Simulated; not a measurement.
# Sr2H2Br2, PBEsol: a self-consistent calculation at fixed positions

Program: an electronic-structure code (development build), plane waves with its own PAW datasets. The cell is a known structure type with other elements put in, then strained and with its atoms displaced. It was generated, and needn't be a real material.

## Input

Lengths are in Å, energies in eV and positions fractional. Keys for the starting density, mixing and convergence are left out.

```yaml
crystal:
  lattice:
    - [4.02258, -0.005256, -0.019854]
    - [-0.005256, 4.039971, 0.0037]
    - [-0.038382, 0.007153, 7.871164]
  atoms:
    - { symbol: Sr, position: [0.992789, 0.484497, 0.200896] }
    - { symbol: Sr, position: [0.518986, 0.978258, 0.802499] }
    - { symbol: H, position: [0.024016, 0.99381, 0.990311] }
    - { symbol: H, position: [0.480599, 0.516267, 0.005688] }
    - { symbol: Br, position: [0.996815, 0.5062, 0.701536] }
    - { symbol: Br, position: [0.496016, 0.987711, 0.295382] }
kpoints:
  mp_grid: { grid: [5, 5, 3], shift: [0.5, 0.0, 0.5] }
magnetization:
  spin_polarized: false
scf:
  occupations: { method: fermi_dirac }
  lower_state_search: "off"
hamiltonian:
  pseudopotentials: { kind: paw }
  xc: pbesol
basis:
  ecutwfc: 420
```

## Result

- Free energy: -12496.3831 eV per cell, -2082.7305 eV per atom (its zero depends on the PAW datasets)
- Energy extrapolated to zero smearing: -12496.3831 eV per cell
- Valence electrons: 36
- k-points at the start of the run: 38
- Spin: not polarised

Electrons near each atom are the smooth valence density's integral over a sphere (radii in Å: Sr 1.40, H 0.66, Br 1.40). The spheres may overlap, only waves up to 11 Å⁻¹ are summed, and the values aren't ionic charges.

| Atom | Electrons |
|---|---|
| Sr 1 | 8.08 |
| Sr 2 | 8.09 |
| H 3 | 0.62 |
| H 4 | 0.62 |
| Br 5 | 6.18 |
| Br 6 | 6.18 |

Long-wave Fourier components of the smooth valence density, as the integral over the cell of the density times exp(-iG·r), in electrons:

| h k l | d, Å | Re | Im |
|---|---|---|---|
| 0 0 1 | 7.871 | 3.94 | -0.06 |
| 0 1 0 | 4.040 | -0.03 | 0.89 |
| 1 0 0 | 4.022 | 0.03 | 0.75 |
| 0 0 2 | 3.935 | -14.8 | 0.12 |
| 0 1 1 | 3.597 | -0.93 | 3.40 |
| 1 0 -1 | 3.596 | 0.38 | 3.22 |
| 0 1 -1 | 3.591 | 1.29 | -3.25 |
| 1 0 1 | 3.568 | -0.73 | -3.11 |
| 1 -1 0 | 2.854 | -12.3 | 1.32 |
| 1 1 0 | 2.847 | -12.3 | -0.97 |
| 1 0 -2 | 2.827 | 0.05 | 7.10 |
| 0 1 2 | 2.821 | -0.57 | 7.83 |
| 0 1 -2 | 2.817 | 0.71 | -8.35 |
| 1 0 2 | 2.799 | -0.20 | -8.48 |

This state isn't known to be the ground state.
